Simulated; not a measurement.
# Ni8B2Nd2, PBE: a self-consistent calculation at fixed positions

Program: an electronic-structure code (development build), plane waves with its own PAW datasets. The cell matches entry 1511256 of the Crystallography Open Database, at 1.014 times its volume per atom.

## Input

Lengths are in Å, energies in eV and positions fractional. Keys for the starting density, mixing and convergence are left out.

```yaml
crystal:
  lattice:
    - [5.066355, 0.0, 0.0]
    - [-2.533177, 4.387596, 0.0]
    - [0.0, 0.0, 6.973144]
  atoms:
    - { symbol: Ni, position: [0.3333, 0.6667, 0.0] }
    - { symbol: Ni, position: [0.6666, 0.3333, 0.0] }
    - { symbol: B, position: [0.3333, 0.6667, 0.5] }
    - { symbol: B, position: [0.6666, 0.3333, 0.5] }
    - { symbol: Nd, position: [0.0, 0.0, 0.5] }
    - { symbol: Nd, position: [0.0, 0.0, 0.0] }
    - { symbol: Ni, position: [0.5, 0.0, 0.28] }
    - { symbol: Ni, position: [0.5, 0.5, 0.28] }
    - { symbol: Ni, position: [0.0, 0.5, 0.28] }
    - { symbol: Ni, position: [0.0, 0.5, 0.72] }
    - { symbol: Ni, position: [0.5, 0.5, 0.72] }
    - { symbol: Ni, position: [0.5, 0.0, 0.72] }
kpoints:
  mp_grid: { grid: [4, 4, 3], shift: [0.0, 0.0, 0.0] }
magnetization:
  spin_polarized: false
scf:
  occupations: { method: fermi_dirac }
  lower_state_search: "off"
hamiltonian:
  pseudopotentials: { kind: paw }
  xc: pbe
basis:
  ecutwfc: 420
```

## Result

- Free energy: -61693.6819 eV per cell, -5141.1402 eV per atom (its zero depends on the PAW datasets)
- Energy extrapolated to zero smearing: -61693.0533 eV per cell
- Valence electrons: 178
- k-points at the start of the run: 14
- Spin: not polarised

Electrons near each atom are the smooth valence density's integral over a sphere (radii in Å: Ni 1.38, B 1.15, Nd 1.40). The spheres may overlap, only waves up to 11 Å⁻¹ are summed, and the values aren't ionic charges.

| Atom | Electrons |
|---|---|
| Ni 1 | 17.77 |
| Ni 2 | 17.77 |
| B 3 | 2.86 |
| B 4 | 2.86 |
| Nd 5 | 11.59 |
| Nd 6 | 11.63 |
| Ni 7 | 17.98 |
| Ni 8 | 17.98 |
| Ni 9 | 17.98 |
| Ni 10 | 17.98 |
| Ni 11 | 17.98 |
| Ni 12 | 17.98 |

Long-wave Fourier components of the smooth valence density, as its integral over the cell times exp(-iG·r), in electrons:

| h k l | d, Å | Re | Im |
|---|---|---|---|
| 0 0 1 | 6.973 | 9.71 | 0.00 |
| 0 1 0 | 4.388 | -30.1 | 0.00 |
| 1 0 0 | 4.388 | -30.1 | -0.01 |
| 1 -1 0 | 4.388 | -30.1 | -0.01 |
| 0 1 1 | 3.714 | -7.51 | 0.00 |
| 0 1 -1 | 3.714 | -7.51 | 0.00 |
| 1 0 1 | 3.714 | -7.52 | 0.00 |
| 1 0 -1 | 3.714 | -7.52 | 0.00 |
| 1 -1 1 | 3.714 | -7.52 | 0.00 |
| 1 -1 -1 | 3.714 | -7.52 | 0.00 |
| 0 0 2 | 3.487 | -32.9 | 0.00 |
| 0 1 2 | 2.730 | 21.4 | 0.00 |
| 0 1 -2 | 2.730 | 21.4 | 0.00 |
| 1 0 2 | 2.730 | 21.4 | 0.00 |

This state isn't known to be the ground state.
